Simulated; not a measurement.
# Tm2Tl2, PBE +U: a self-consistent calculation at fixed positions

Program: an electronic-structure code (development build), plane waves with its own PAW datasets. The cell matches entry 1527556 of the Crystallography Open Database, at 0.980 times its volume per atom.

## Input

Lengths are in Å, energies in eV and positions fractional. Keys for the starting density, mixing and convergence are left out.

```yaml
crystal:
  lattice:
    - [3.68583203, 3.68583203, 0.0]
    - [0.0, 3.68583203, 3.68583203]
    - [3.68583203, 0.0, 3.68583203]
  atoms:
    - { symbol: Tm, position: [0.25, 0.25, 0.25], spin: 2.0 }
    - { symbol: Tm, position: [0.75, 0.75, 0.75], spin: -2.0 }
    - { symbol: Tl, position: [0.0, 0.0, 0.0] }
    - { symbol: Tl, position: [0.5, 0.5, 0.5] }
kpoints:
  mp_grid: { grid: [4, 4, 4], shift: [0.0, 0.0, 0.0] }
magnetization:
  spin_polarized: true
scf:
  occupations: { method: fermi_dirac, width: 0.0564 }
hamiltonian:
  pseudopotentials: { kind: paw }
  xc: pbe
  hubbard:
    projectors: all-electron-ortho-atomic
    sites: [{ species: Tm, l: f, u_eff: 3.86 }]
basis:
  ecutwfc: 420
```

## Result

- Free energy: -48711.8993 eV per cell, -12177.9748 eV per atom (its zero depends on the PAW datasets)
- Energy extrapolated to zero smearing: -48711.8910 eV per cell
- Valence electrons: 72
- k-points at the start of the run: 36 (the crystal's symmetry wasn't imposed)
- Spin: collinear
- Total spin moment of the cell: about 0.0 μB

Electrons near each atom are the smooth valence density's integral over a sphere (radii in Å: Tm 1.40, Tl 1.40). The spheres may overlap, only waves up to 11 Å⁻¹ are summed, and the values aren't ionic charges. The spin moments are the program's own, from other spheres that don't overlap.

| Atom | Electrons | Spin moment, μB |
|---|---|---|
| Tm 1 | 20.98 | 1.06 |
| Tm 2 | 20.98 | -1.06 |
| Tl 3 | 11.41 | 0.00 |
| Tl 4 | 11.41 | 0.00 |

Long-wave Fourier components of the smooth valence density, as its integral over the cell times exp(-iG·r), in electrons:

| h k l | d, Å | Re | Im |
|---|---|---|---|
| 1 0 1 | 3.686 | -18.3 | 0.00 |
| 0 1 1 | 3.686 | -18.3 | 0.00 |
| 1 1 0 | 3.686 | -18.3 | 0.00 |
| 0 1 -1 | 2.606 | 40.6 | 0.00 |
| 1 0 -1 | 2.606 | 40.6 | 0.00 |
| 1 1 2 | 2.606 | 40.6 | 0.00 |
| 1 -1 0 | 2.606 | 40.6 | 0.00 |
| 2 1 1 | 2.606 | 40.6 | 0.00 |
| 1 2 1 | 2.606 | 40.6 | 0.00 |
| 2 0 0 | 2.128 | -16.6 | 0.00 |
| 2 2 2 | 2.128 | -16.6 | 0.00 |
| 0 0 2 | 2.128 | -16.6 | 0.00 |
| 0 2 0 | 2.128 | -16.6 | 0.00 |
| 2 0 2 | 1.843 | 27.9 | 0.00 |

This state isn't known to be the ground state. An open f shell has many self-consistent states, and a run often ends in a higher one.
